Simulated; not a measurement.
# Bi3La, a composed functional: a self-consistent calculation at fixed positions

Program: an electronic-structure code (development build), plane waves with its own PAW datasets. The cell is a known structure type with other elements put in, at an estimated volume. It was generated, and needn't be a real material.

## Input

Lengths are in Å, energies in eV and positions fractional. Keys for the starting density, mixing and convergence are left out.

```yaml
crystal:
  lattice:
    - [5.000525, 0.0, 0.0]
    - [0.0, 5.000525, 0.0]
    - [0.0, 0.0, 5.000525]
  atoms:
    - { symbol: Bi, position: [0.0, 0.5, 0.5] }
    - { symbol: Bi, position: [0.5, 0.0, 0.5] }
    - { symbol: Bi, position: [0.5, 0.5, 0.0] }
    - { symbol: La, position: [0.0, 0.0, 0.0] }
kpoints:
  mp_grid: { grid: [2, 2, 2], shift: [0, 0, 0] }
magnetization:
  spin_polarized: false
scf:
  occupations: { method: fermi_dirac }
hamiltonian:
  pseudopotentials: { kind: paw }
  xc:
    exchange: pbe
    correlation: pbe
    exx: { coeff: 0.382, omega: 0.177 }
basis:
  ecutwfc: 420
```

## Result

The hybrid ran on the mesh above. Its free energy and density were then corrected to a 4×4×4 mesh, by adding the change that a PBE run showed between the two meshes.

- Free energy: -43466.7058 eV per cell, -10866.6764 eV per atom (its zero depends on the PAW datasets)
- Valence electrons: 56
- k-points at the start of the run: 4
- Spin: not polarised

Electrons near each atom are the smooth valence density's integral over a sphere (radii in Å: Bi 1.40, La 1.40). The spheres may overlap, only waves up to 11 Å⁻¹ are summed, and the values aren't ionic charges.

| Atom | Electrons |
|---|---|
| Bi 1 | 12.81 |
| Bi 2 | 12.81 |
| Bi 3 | 12.81 |
| La 4 | 8.06 |

Long-wave Fourier components of the smooth valence density, as its integral over the cell times exp(-iG·r), in electrons:

| h k l | d, Å | Re | Im |
|---|---|---|---|
| 0 0 1 | 5.000 | -4.43 | 0.00 |
| 0 1 0 | 5.000 | -4.43 | 0.00 |
| 1 0 0 | 5.000 | -4.43 | 0.00 |
| 0 1 1 | 3.536 | -4.33 | 0.00 |
| 0 1 -1 | 3.536 | -4.33 | 0.00 |
| 1 0 1 | 3.536 | -4.33 | 0.00 |
| 1 0 -1 | 3.536 | -4.33 | 0.00 |
| 1 1 0 | 3.536 | -4.33 | 0.00 |
| 1 -1 0 | 3.536 | -4.33 | 0.00 |
| 1 1 1 | 2.887 | 26.2 | 0.00 |
| 1 1 -1 | 2.887 | 26.2 | 0.00 |
| 1 -1 1 | 2.887 | 26.2 | 0.00 |
| 1 -1 -1 | 2.887 | 26.2 | 0.00 |
| 0 0 2 | 2.500 | 21.5 | 0.00 |

This state isn't known to be the ground state.
